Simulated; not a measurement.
# I2Br4Rb2, PBE: a self-consistent calculation at fixed positions

Program: an electronic-structure code (development build), plane waves with its own PAW datasets. The cell is a known structure type with other elements put in, then strained and with its atoms displaced. It was generated, and needn't be a real material.

## Input

Lengths are in Å, energies in eV and positions fractional. Keys for the starting density, mixing and convergence are left out.

```yaml
crystal:
  lattice:
    - [0.065766, 4.9234, 0.007021]
    - [8.22097, -2.34777, -0.13517]
    - [0.133297, -0.012314, -8.421361]
  atoms:
    - { symbol: I, position: [0.095753, 0.202546, 0.225338] }
    - { symbol: I, position: [0.862237, 0.778039, 0.770725] }
    - { symbol: Br, position: [0.867717, 0.995728, 0.012419] }
    - { symbol: Br, position: [0.999931, 0.021985, 0.534648] }
    - { symbol: Br, position: [0.269056, 0.592665, 0.783096] }
    - { symbol: Br, position: [0.617091, 0.363672, 0.236417] }
    - { symbol: Rb, position: [0.593383, 0.216972, 0.787922] }
    - { symbol: Rb, position: [0.327897, 0.698824, 0.218547] }
kpoints:
  mp_grid: { grid: [4, 3, 2], shift: [0.0, 0.5, 0.0] }
magnetization:
  spin_polarized: false
scf:
  occupations: { method: fermi_dirac }
  lower_state_search: "off"
hamiltonian:
  pseudopotentials: { kind: paw }
  xc: pbe
basis:
  ecutwfc: 420
```

## Result

- Free energy: -32696.4942 eV per cell, -4087.0618 eV per atom (its zero depends on the PAW datasets)
- Energy extrapolated to zero smearing: -32696.4303 eV per cell
- Valence electrons: 80
- k-points at the start of the run: 14
- Spin: not polarised

Electrons near each atom are the smooth valence density's integral over a sphere (radii in Å: I 1.40, Br 1.40, Rb 1.40). The spheres may overlap, only waves up to 11 Å⁻¹ are summed, and the values aren't ionic charges.

| Atom | Electrons |
|---|---|
| I 1 | 15.11 |
| I 2 | 15.05 |
| Br 3 | 6.14 |
| Br 4 | 6.03 |
| Br 5 | 6.05 |
| Br 6 | 6.12 |
| Rb 7 | 7.44 |
| Rb 8 | 7.42 |

Long-wave Fourier components of the smooth valence density, as its integral over the cell times exp(-iG·r), in electrons:

| h k l | d, Å | Re | Im |
|---|---|---|---|
| 0 0 1 | 8.418 | 9.81 | 0.89 |
| 0 1 0 | 8.248 | 9.54 | -1.79 |
| 0 1 1 | 5.988 | -22.4 | 2.30 |
| 0 1 -1 | 5.800 | 21.6 | -1.06 |
| 1 0 0 | 4.752 | 15.6 | 2.60 |
| 1 -1 0 | 4.682 | 19.3 | 5.42 |
| 0 0 2 | 4.209 | -34.7 | -1.78 |
| 1 0 1 | 4.149 | -17.7 | 1.81 |
| 1 0 -1 | 4.128 | 16.2 | 3.06 |
| 0 2 0 | 4.124 | -22.0 | -9.05 |
| 1 -1 -1 | 4.113 | -14.1 | 3.49 |
| 1 -1 1 | 4.070 | 13.1 | 3.02 |
| 0 1 2 | 3.798 | 4.74 | -2.56 |
| 0 2 1 | 3.751 | -8.33 | -0.08 |

This state isn't known to be the ground state.
